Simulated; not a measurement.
# Yb2Ag2, PBE with spin-orbit coupling: a self-consistent calculation at fixed positions

Program: an electronic-structure code (development build), plane waves with its own PAW datasets. The cell is a known structure type with other elements put in, at an estimated volume. It was generated, and needn't be a real material.

## Input

Lengths are in Å, energies in eV and positions fractional. Keys for the starting density, mixing and convergence are left out.

```yaml
crystal:
  lattice:
    - [3.563722, 0.0, 0.0]
    - [0.0, 7.127444, 0.0]
    - [0.0, 0.0, 3.563722]
  atoms:
    - { symbol: Yb, position: [0.5, 0.25, 0.5], spin: 0.78, spin_axis: [0.0, 0.0, 1.0] }
    - { symbol: Ag, position: [0.0, 0.0, 0.0] }
    - { symbol: Yb, position: [0.5, 0.75, 0.5], spin: 0.78, spin_axis: [0.86603, 0.0, -0.5] }
    - { symbol: Ag, position: [0.0, 0.5, 0.0] }
kpoints:
  mp_grid: { grid: [5, 3, 5], shift: [0.0, 0.0, 0.0] }
magnetization:
  noncollinear: true
  spin_orbit: true
scf:
  occupations: { method: gaussian, width: 0.0329 }
hamiltonian:
  pseudopotentials: { kind: paw_fr }
  xc: pbe
basis:
  ecutwfc: 420
```

## Result

The moments were held by a constraint that the input above leaves out: spin_locking {"lock_directions": true}.

- Free energy: -42808.9523 eV per cell, -10702.2381 eV per atom (its zero depends on the PAW datasets)
- Energy extrapolated to zero smearing: -42808.9500 eV per cell
- Valence electrons: 86
- k-points at the start of the run: 26
- Spin: spinor wavefunctions, with every site's spin moment under 0.01 μB

Electrons near each atom are the smooth valence density's integral over a sphere (radii in Å: Yb 1.40, Ag 1.40). The spheres may overlap, only waves up to 11 Å⁻¹ are summed, and the values aren't ionic charges.

| Atom | Electrons |
|---|---|
| Yb 1 | 22.04 |
| Ag 2 | 18.15 |
| Yb 3 | 22.04 |
| Ag 4 | 18.15 |

Long-wave Fourier components of the smooth valence density, as its integral over the cell times exp(-iG·r), in electrons:

| h k l | d, Å | Re | Im |
|---|---|---|---|
| 0 0 1 | 3.564 | -7.70 | 0.00 |
| 0 2 0 | 3.564 | -7.70 | 0.00 |
| 1 0 0 | 3.564 | -7.70 | 0.00 |
| 0 2 1 | 2.520 | 50.9 | 0.00 |
| 0 2 -1 | 2.520 | 50.9 | 0.00 |
| 1 0 1 | 2.520 | 50.9 | 0.00 |
| 1 0 -1 | 2.520 | 50.9 | 0.00 |
| 1 2 0 | 2.520 | 50.9 | 0.00 |
| 1 -2 0 | 2.520 | 50.9 | 0.00 |
| 1 2 1 | 2.058 | -7.45 | 0.00 |
| 1 2 -1 | 2.058 | -7.45 | 0.00 |
| 1 -2 1 | 2.058 | -7.45 | 0.00 |
| 1 -2 -1 | 2.058 | -7.45 | 0.00 |
| 0 0 2 | 1.782 | 34.7 | 0.00 |
